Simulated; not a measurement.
# TbO4BrBi2Cs2H4Os, a composed functional: a self-consistent calculation at fixed positions

Program: an electronic-structure code (development build), plane waves with its own PAW datasets. The cell is a stack of two films. It was generated, and needn't be a real material.

## Input

Lengths are in Å, energies in eV and positions fractional. Keys for the starting density, mixing and convergence are left out.

```yaml
crystal:
  lattice:
    - [4.12621, 0.000912, -0.102089]
    - [0.000912, 4.219451, 0.046174]
    - [-0.428487, 0.193801, 17.592417]
  atoms:
    - { symbol: Tb, position: [0.291781, 0.959439, 0.184611] }
    - { symbol: O, position: [0.790665, 0.958937, 0.113232] }
    - { symbol: O, position: [0.302506, 0.454576, 0.112652] }
    - { symbol: O, position: [0.775925, 0.96979, 0.263832] }
    - { symbol: O, position: [0.296007, 0.466304, 0.260036] }
    - { symbol: Br, position: [0.281748, 0.972286, 0.428329] }
    - { symbol: Bi, position: [0.804538, 0.464842, 0.054265] }
    - { symbol: Bi, position: [0.793126, 0.457683, 0.317326] }
    - { symbol: Cs, position: [0.745969, 0.520838, 0.87135] }
    - { symbol: Cs, position: [0.777485, 0.523256, 0.604349] }
    - { symbol: H, position: [0.758529, 0.012876, 0.737712] }
    - { symbol: H, position: [0.273731, 0.524939, 0.741223] }
    - { symbol: Os, position: [0.257729, 0.017196, 0.738804] }
    - { symbol: H, position: [0.26225, 0.016488, 0.608178] }
    - { symbol: H, position: [0.252584, 0.008645, 0.869675] }
kpoints:
  mp_grid: { grid: [5, 4, 1], shift: [0.5, 0.0, 0.0] }
magnetization:
  spin_polarized: false
scf:
  occupations: { method: fermi_dirac }
  lower_state_search: "off"
hamiltonian:
  pseudopotentials: { kind: paw }
  xc:
    exchange: { pbe: { weight: 1.0, kappa: 0.893, mu: 0.2452 } }
    correlation: pbesol
basis:
  ecutwfc: 420
```

## Result

- Free energy: -62917.1609 eV per cell, -4194.4774 eV per atom (its zero depends on the PAW datasets)
- Energy extrapolated to zero smearing: -62916.7317 eV per cell
- Valence electrons: 118
- k-points at the start of the run: 11
- Spin: not polarised

Electrons near each atom are the smooth valence density's integral over a sphere (radii in Å: Tb 1.40, O 0.95, Br 1.40, Bi 1.40, Cs 1.40, H 0.66, Os 1.40). The spheres may overlap, only waves up to 11 Å⁻¹ are summed, and the values aren't ionic charges.

| Atom | Electrons |
|---|---|
| Tb 1 | 16.78 |
| O 2 | 5.60 |
| O 3 | 5.61 |
| O 4 | 5.63 |
| O 5 | 5.63 |
| Br 6 | 6.03 |
| Bi 7 | 12.69 |
| Bi 8 | 12.59 |
| Cs 9 | 6.73 |
| Cs 10 | 6.71 |
| H 11 | 0.61 |
| H 12 | 0.60 |
| Os 13 | 14.30 |
| H 14 | 0.56 |
| H 15 | 0.59 |

Long-wave Fourier components of the smooth valence density, as its integral over the cell times exp(-iG·r), in electrons:

| h k l | d, Å | Re | Im |
|---|---|---|---|
| 0 0 1 | 17.573 | 14.9 | -27.4 |
| 0 0 2 | 8.787 | -31.3 | -18.1 |
| 0 0 3 | 5.858 | -1.54 | -8.97 |
| 0 0 4 | 4.393 | 0.53 | -7.84 |
| 0 1 0 | 4.219 | 2.11 | -0.79 |
| 0 1 1 | 4.123 | -3.77 | 3.60 |
| 1 0 0 | 4.122 | 0.53 | -2.21 |
| 0 1 -1 | 4.082 | -4.99 | -4.44 |
| 1 0 -1 | 4.058 | -3.75 | 3.10 |
| 1 0 1 | 3.970 | 4.73 | 4.50 |
| 0 1 2 | 3.836 | -17.2 | -9.53 |
| 1 0 -2 | 3.805 | 13.5 | 17.6 |
| 0 1 -2 | 3.771 | -21.4 | 8.36 |
| 1 0 2 | 3.664 | -5.34 | 20.1 |

This state isn't known to be the ground state.
